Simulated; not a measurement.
# CuSe2Ca2O2, r2SCAN: a self-consistent calculation at fixed positions

Program: an electronic-structure code (development build), plane waves with its own PAW datasets. The cell is a slab in vacuum. It was generated, and needn't be a real material.

## Input

Lengths are in Å, energies in eV and positions fractional. Keys for the starting density, mixing and convergence are left out.

```yaml
crystal:
  lattice:
    - [3.840267, 0.0, 0.0]
    - [0.000306, 3.80779, 0.0]
    - [0.0, 0.0, 23.00738644]
  atoms:
    - { symbol: Cu, position: [0.957568, 0.961666, 0.62894254] }
    - { symbol: Se, position: [0.439061, 0.438229, 0.41747153] }
    - { symbol: Se, position: [0.942208, 0.980347, 0.50313509] }
    - { symbol: Ca, position: [0.439533, 0.464014, 0.55996533] }
    - { symbol: Ca, position: [0.92935, 0.949064, 0.36944657] }
    - { symbol: O, position: [0.924867, 0.468092, 0.63055343] }
    - { symbol: O, position: [0.452414, 0.97226, 0.62836662] }
kpoints:
  mp_grid: { grid: [5, 5, 1], shift: [0.5, 0.0, 0.0] }
magnetization:
  spin_polarized: false
scf:
  occupations: { method: fermi_dirac, width: 0.1111 }
  lower_state_search: "off"
hamiltonian:
  pseudopotentials: { kind: paw }
  xc: r2scan
efield:
  axis: 3
  dipole_correction: true
basis:
  ecutwfc: 500
```

## Result

- Free energy: -22370.4791 eV per cell, -3195.7827 eV per atom (its zero depends on the PAW datasets)
- Energy extrapolated to zero smearing: -22370.3589 eV per cell
- Valence electrons: 83
- k-points at the start of the run: 13
- Spin: not polarised

Electrons near each atom are the smooth valence density's integral over a sphere (radii in Å: Cu 1.40, Se 1.40, Ca 1.40, O 0.95). The spheres may overlap, only waves up to 11 Å⁻¹ are summed, and the values aren't ionic charges.

| Atom | Electrons |
|---|---|
| Cu 1 | 19.10 |
| Se 2 | 15.01 |
| Se 3 | 14.97 |
| Ca 4 | 8.51 |
| Ca 5 | 8.44 |
| O 6 | 5.58 |
| O 7 | 5.59 |

Long-wave Fourier components of the smooth valence density, as its integral over the cell times exp(-iG·r), in electrons:

| h k l | d, Å | Re | Im |
|---|---|---|---|
| 0 0 1 | 23.007 | -66.8 | 11.3 |
| 0 0 2 | 11.504 | 28.2 | -14.6 |
| 0 0 3 | 7.669 | 10.4 | 7.37 |
| 0 0 4 | 5.752 | -28.7 | 5.25 |
| 0 0 5 | 4.601 | 21.5 | -14.1 |
| 1 0 0 | 3.840 | 14.5 | 5.02 |
| 0 0 6 | 3.835 | 0.95 | 12.5 |
| 0 1 0 | 3.808 | 15.7 | 0.96 |
| 1 0 1 | 3.788 | -13.0 | 6.74 |
| 1 0 -1 | 3.788 | -6.97 | -13.5 |
| 0 1 1 | 3.757 | -14.0 | 10.0 |
| 0 1 -1 | 3.757 | -8.14 | -9.96 |
| 1 0 2 | 3.643 | 4.71 | -15.0 |
| 1 0 -2 | 3.643 | -4.42 | 14.7 |

This state isn't known to be the ground state.
